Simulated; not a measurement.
# SLa, PBE: a self-consistent calculation at fixed positions

Program: an electronic-structure code (development build), plane waves with its own PAW datasets. The cell is a crystal's, with a point defect. It was generated, and needn't be a real material.

## Input

Lengths are in Å, energies in eV and positions fractional. Keys for the starting density, mixing and convergence are left out.

```yaml
crystal:
  lattice:
    - [-0.066935, 2.968111, 3.044132]
    - [2.91837, 0.0366, 2.940597]
    - [2.848895, 2.795102, 0.106075]
  atoms:
    - { symbol: S, position: [0.435136, 0.521404, 0.503541] }
    - { symbol: La, position: [0.023379, 0.041, 0.931506] }
kpoints:
  mp_grid: { grid: [5, 5, 6], shift: [0.5, 0.0, 0.5] }
magnetization:
  spin_polarized: false
scf:
  occupations: { method: fermi_dirac }
  lower_state_search: "off"
hamiltonian:
  pseudopotentials: { kind: paw }
  xc: pbe
basis:
  ecutwfc: 420
```

## Result

- Free energy: -7156.0450 eV per cell, -3578.0225 eV per atom (its zero depends on the PAW datasets)
- Energy extrapolated to zero smearing: -7156.0220 eV per cell
- Valence electrons: 17
- k-points at the start of the run: 75
- Spin: not polarised

Electrons near each atom are the smooth valence density's integral over a sphere (radii in Å: S 1.32, La 1.40). The spheres may overlap, only waves up to 11 Å⁻¹ are summed, and the values aren't ionic charges.

| Atom | Electrons |
|---|---|
| S 1 | 5.51 |
| La 2 | 8.33 |

Long-wave Fourier components of the smooth valence density, as its integral over the cell times exp(-iG·r), in electrons:

| h k l | d, Å | Re | Im |
|---|---|---|---|
| 1 0 0 | 3.488 | 1.95 | -2.10 |
| 1 1 1 | 3.381 | 1.73 | -0.69 |
| 0 1 0 | 3.326 | 1.46 | -0.78 |
| 0 0 1 | 3.219 | 1.10 | 1.97 |
| 1 1 0 | 2.933 | 6.03 | -0.81 |
| 0 1 1 | 2.915 | 6.28 | 0.26 |
| 1 0 1 | 2.855 | 5.79 | 1.95 |
| 2 1 1 | 2.124 | 2.57 | 0.46 |
| 1 -1 0 | 2.090 | 2.50 | 0.71 |
| 1 2 1 | 2.071 | 2.49 | -0.25 |
| 1 0 -1 | 2.064 | 2.19 | -0.45 |
| 1 1 2 | 1.993 | 2.02 | 0.80 |
| 0 1 -1 | 1.976 | 1.78 | -0.92 |
| 2 1 0 | 1.807 | 0.49 | -0.73 |

This state isn't known to be the ground state.
